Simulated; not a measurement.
# CaLi2C2O6, PBE: a self-consistent calculation at fixed positions

Program: an electronic-structure code (development build), plane waves with its own PAW datasets. The cell is a slab in vacuum. It was generated, and needn't be a real material.

## Input

Lengths are in Å, energies in eV and positions fractional. Keys for the starting density, mixing and convergence are left out.

```yaml
crystal:
  lattice:
    - [4.725549, 0.0, 0.0]
    - [2.408455, 4.168532, 0.0]
    - [0.0, 0.0, 22.98293036]
  atoms:
    - { symbol: Ca, position: [0.900995, 0.91648, 0.45315687] }
    - { symbol: Li, position: [0.855617, 0.95298, 0.60646368] }
    - { symbol: Li, position: [0.527073, 0.59883, 0.54121894] }
    - { symbol: C, position: [0.554608, 0.559006, 0.39503969] }
    - { symbol: C, position: [0.219732, 0.277818, 0.51196601] }
    - { symbol: O, position: [0.700082, 0.300589, 0.39353632] }
    - { symbol: O, position: [0.700952, 0.70335, 0.39727216] }
    - { symbol: O, position: [0.282477, 0.719912, 0.39691009] }
    - { symbol: O, position: [0.069124, 0.537515, 0.51170359] }
    - { symbol: O, position: [0.493231, 0.125936, 0.5100232] }
    - { symbol: O, position: [0.089732, 0.12427, 0.51405675] }
kpoints:
  mp_grid: { grid: [5, 4, 1], shift: [0.0, 0.5, 0.0] }
magnetization:
  spin_polarized: false
scf:
  occupations: { method: fermi_dirac }
hamiltonian:
  pseudopotentials: { kind: paw }
  xc: pbe
basis:
  ecutwfc: 420
efield:
  axis: 3
  dipole_correction: true
  amplitude: -0.144
```

## Result

- Free energy: -6125.4830 eV per cell, -556.8621 eV per atom (its zero depends on the PAW datasets)
- Energy extrapolated to zero smearing: -6125.4173 eV per cell
- Valence electrons: 60
- k-points at the start of the run: 10
- Spin: not polarised

Electrons near each atom are the smooth valence density's integral over a sphere (radii in Å: Ca 1.40, Li 1.40, C 1.06, O 0.95). The spheres may overlap, only waves up to 11 Å⁻¹ are summed, and the values aren't ionic charges.

| Atom | Electrons |
|---|---|
| Ca 1 | 9.27 |
| Li 2 | 2.22 |
| Li 3 | 2.42 |
| C 4 | 8.20 |
| C 5 | 8.33 |
| O 6 | 6.33 |
| O 7 | 6.06 |
| O 8 | 6.25 |
| O 9 | 6.40 |
| O 10 | 6.32 |
| O 11 | 6.23 |

Long-wave Fourier components of the smooth valence density, as its integral over the cell times exp(-iG·r), in electrons:

| h k l | d, Å | Re | Im |
|---|---|---|---|
| 0 0 1 | 22.983 | -53.7 | -12.0 |
| 0 0 2 | 11.492 | 37.7 | 18.8 |
| 0 0 3 | 7.661 | -18.7 | -17.3 |
| 0 0 4 | 5.746 | 4.16 | 8.43 |
| 0 0 5 | 4.597 | 1.70 | 3.85 |
| 0 1 0 | 4.168 | 1.80 | 2.65 |
| 1 1 0 | 4.130 | 3.83 | 3.83 |
| 0 1 1 | 4.102 | 2.11 | 1.89 |
| 0 1 -1 | 4.102 | -7.13 | -4.24 |
| 1 0 0 | 4.092 | 2.77 | 3.95 |
| 1 1 1 | 4.065 | -3.52 | -9.74 |
| 1 1 -1 | 4.065 | -0.06 | 1.47 |
| 1 0 1 | 4.028 | 0.59 | 0.81 |
| 1 0 -1 | 4.028 | -7.89 | -5.27 |

This state isn't known to be the ground state.
